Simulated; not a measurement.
# KLaO2, r2SCAN with spin-orbit coupling: a self-consistent calculation at fixed positions

Program: an electronic-structure code (development build), plane waves with its own PAW datasets. The cell is strained, with displaced atoms. It was generated, and needn't be a real material.

## Input

Lengths are in Å, energies in eV and positions fractional. Keys for the starting density, mixing and convergence are left out.

```yaml
crystal:
  lattice:
    - [3.662744, -0.096746, 0.06633]
    - [-1.915157, 3.347533, 0.083609]
    - [-1.747496, 1.375375, 6.184694]
  atoms:
    - { symbol: K, position: [0.986934, 0.987354, 0.004707] }
    - { symbol: La, position: [0.501262, 0.484804, 0.510487] }
    - { symbol: O, position: [0.241795, 0.768018, 0.722575] }
    - { symbol: O, position: [0.771936, 0.246284, 0.278509] }
kpoints:
  mp_grid: { grid: [6, 6, 3], shift: [0.5, 0.5, 0.5] }
magnetization:
  noncollinear: true
  spin_orbit: true
scf:
  occupations: { method: fermi_dirac, width: 0.0293 }
hamiltonian:
  pseudopotentials: { kind: paw_fr }
  xc: r2scan
basis:
  ecutwfc: 500
```

## Result

- Free energy: -8935.5666 eV per cell, -2233.8917 eV per atom (its zero depends on the PAW datasets)
- Energy extrapolated to zero smearing: -8935.5666 eV per cell
- Valence electrons: 32
- k-points at the start of the run: 54
- Spin: spinor wavefunctions, with every site's spin moment under 0.01 μB

Electrons near each atom are the smooth valence density's integral over a sphere (radii in Å: K 1.40, La 1.40, O 0.95). The spheres may overlap, only waves up to 11 Å⁻¹ are summed, and the values aren't ionic charges.

| Atom | Electrons |
|---|---|
| K 1 | 7.91 |
| La 2 | 8.17 |
| O 3 | 5.64 |
| O 4 | 5.61 |

Long-wave Fourier components of the smooth valence density, as the integral over the cell of the density times exp(-iG·r), in electrons:

| h k l | d, Å | Re | Im |
|---|---|---|---|
| 0 0 1 | 6.164 | -2.68 | 0.30 |
| 1 -1 -1 | 3.223 | 1.02 | 0.34 |
| 0 1 0 | 3.198 | 1.59 | -0.03 |
| 0 1 1 | 3.173 | 0.17 | 0.86 |
| 1 0 0 | 3.117 | 1.87 | 0.42 |
| 1 -1 0 | 3.083 | 0.10 | -0.44 |
| 0 0 2 | 3.082 | 0.59 | -0.81 |
| 1 0 -1 | 2.902 | -0.25 | 1.12 |
| 1 0 1 | 2.675 | 16.0 | -0.39 |
| 1 -1 -2 | 2.673 | 16.1 | 0.45 |
| 0 1 -1 | 2.591 | 15.4 | 0.63 |
| 0 1 2 | 2.553 | 3.58 | 0.08 |
| 1 -1 1 | 2.448 | 4.00 | 0.34 |
| 1 0 -2 | 2.311 | 3.29 | 0.17 |

This state isn't known to be the ground state.
